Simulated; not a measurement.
# Hg17Sc17, a composed functional: a self-consistent calculation at fixed positions

Program: an electronic-structure code (development build), plane waves with its own PAW datasets. The cell is a slab in vacuum. It was generated, and needn't be a real material.

## Input

Lengths are in Å, energies in eV and positions fractional. Keys for the starting density, mixing and convergence are left out.

```yaml
crystal:
  lattice:
    - [3.626152, 0.0, 0.0]
    - [-0.001245, 5.118838, 0.0]
    - [0.0, 0.0, 58.13841526]
  atoms:
    - { symbol: Hg, position: [0.895582, 0.763794, 0.14751131] }
    - { symbol: Hg, position: [0.039252, 0.275886, 0.19079588] }
    - { symbol: Hg, position: [0.027574, 0.75957, 0.2300983] }
    - { symbol: Hg, position: [0.958575, 0.287274, 0.28071484] }
    - { symbol: Hg, position: [0.006827, 0.759021, 0.3268759] }
    - { symbol: Hg, position: [0.02708, 0.235896, 0.36471997] }
    - { symbol: Hg, position: [0.007495, 0.795697, 0.41371459] }
    - { symbol: Hg, position: [0.987581, 0.26909, 0.45507936] }
    - { symbol: Hg, position: [0.005901, 0.787833, 0.50287239] }
    - { symbol: Hg, position: [0.954597, 0.300001, 0.54489597] }
    - { symbol: Hg, position: [0.007376, 0.799188, 0.59148468] }
    - { symbol: Hg, position: [0.04035, 0.265993, 0.63199234] }
    - { symbol: Hg, position: [0.028644, 0.765383, 0.67552545] }
    - { symbol: Hg, position: [0.960725, 0.291617, 0.72406228] }
    - { symbol: Hg, position: [0.925142, 0.79156, 0.76352643] }
    - { symbol: Hg, position: [0.962892, 0.311528, 0.80985746] }
    - { symbol: Hg, position: [0.012484, 0.801808, 0.85367748] }
    - { symbol: Sc, position: [0.514626, 0.294164, 0.14620282] }
    - { symbol: Sc, position: [0.541842, 0.760342, 0.19361573] }
    - { symbol: Sc, position: [0.459835, 0.254227, 0.2370538] }
    - { symbol: Sc, position: [0.486293, 0.75563, 0.27946847] }
    - { symbol: Sc, position: [0.533618, 0.251173, 0.32067699] }
    - { symbol: Sc, position: [0.546621, 0.800958, 0.36549483] }
    - { symbol: Sc, position: [0.532225, 0.271273, 0.41062244] }
    - { symbol: Sc, position: [0.498084, 0.771002, 0.45900576] }
    - { symbol: Sc, position: [0.491165, 0.266986, 0.50158034] }
    - { symbol: Sc, position: [0.478246, 0.769228, 0.54644387] }
    - { symbol: Sc, position: [0.51211, 0.26261, 0.58856066] }
    - { symbol: Sc, position: [0.474603, 0.767066, 0.63555598] }
    - { symbol: Sc, position: [0.493787, 0.311623, 0.67744525] }
    - { symbol: Sc, position: [0.475339, 0.774775, 0.72172581] }
    - { symbol: Sc, position: [0.507013, 0.308701, 0.76665147] }
    - { symbol: Sc, position: [0.510884, 0.821127, 0.80870339] }
    - { symbol: Sc, position: [0.419802, 0.309838, 0.85379719] }
kpoints:
  mp_grid: { grid: [5, 4, 1], shift: [0.0, 0.5, 0.0] }
magnetization:
  spin_polarized: false
scf:
  occupations: { method: fermi_dirac }
  lower_state_search: "off"
hamiltonian:
  pseudopotentials: { kind: paw }
  xc: { exchange: slater, correlation: lyp }
efield:
  axis: 3
  dipole_correction: true
basis:
  ecutwfc: 420
```

## Result

- Free energy: -263190.6851 eV per cell, -7740.9025 eV per atom (its zero depends on the PAW datasets)
- Energy extrapolated to zero smearing: -263190.0190 eV per cell
- Valence electrons: 527
- k-points at the start of the run: 10
- Spin: not polarised

Electrons near each atom are the smooth valence density's integral over a sphere (radii in Å: Hg 1.40, Sc 1.40). The spheres may overlap, only waves up to 11 Å⁻¹ are summed, and the values aren't ionic charges.

| Atom | Electrons |
|---|---|
| Hg 1 | 18.59 |
| Hg 2 | 18.60 |
| Hg 3 | 18.68 |
| Hg 4 | 18.68 |
| Hg 5 | 18.65 |
| Hg 6 | 18.64 |
| Hg 7 | 18.59 |
| Hg 8 | 18.60 |
| Hg 9 | 18.63 |
| Hg 10 | 18.64 |
| Hg 11 | 18.62 |
| Hg 12 | 18.62 |
| Hg 13 | 18.67 |
| Hg 14 | 18.62 |
| Hg 15 | 18.65 |
| Hg 16 | 18.64 |
| Hg 17 | 18.58 |
| Sc 18 | 9.32 |
| Sc 19 | 9.44 |
| Sc 20 | 9.35 |
| Sc 21 | 9.33 |
| Sc 22 | 9.40 |
| Sc 23 | 9.42 |
| Sc 24 | 9.32 |
| Sc 25 | 9.33 |
| Sc 26 | 9.34 |
| Sc 27 | 9.36 |
| Sc 28 | 9.37 |
| Sc 29 | 9.40 |
| Sc 30 | 9.35 |
| Sc 31 | 9.36 |
| Sc 32 | 9.39 |
| Sc 33 | 9.34 |
| Sc 34 | 9.31 |

Long-wave Fourier components of the smooth valence density, as its integral over the cell times exp(-iG·r), in electrons:

| h k l | d, Å | Re | Im |
|---|---|---|---|
| 0 0 1 | 58.138 | -157 | 1.19 |
| 0 0 2 | 29.069 | -114 | -1.32 |
| 0 0 3 | 19.380 | -53.2 | 1.75 |
| 0 0 4 | 14.535 | -2.13 | -1.78 |
| 0 0 5 | 11.628 | 34.7 | 4.15 |
| 0 0 6 | 9.690 | 42.8 | -1.59 |
| 0 0 7 | 8.306 | 17.7 | -9.12 |
| 0 0 8 | 7.267 | 0.61 | 5.45 |
| 0 0 9 | 6.460 | -12.3 | 10.7 |
| 0 0 10 | 5.814 | -32.7 | -10.3 |
| 0 0 11 | 5.285 | -16.6 | -0.31 |
| 0 1 0 | 5.119 | 0.69 | 9.06 |
| 0 1 1 | 5.099 | -8.75 | 3.02 |
| 0 1 -1 | 5.099 | -4.61 | 9.33 |

This state isn't known to be the ground state.
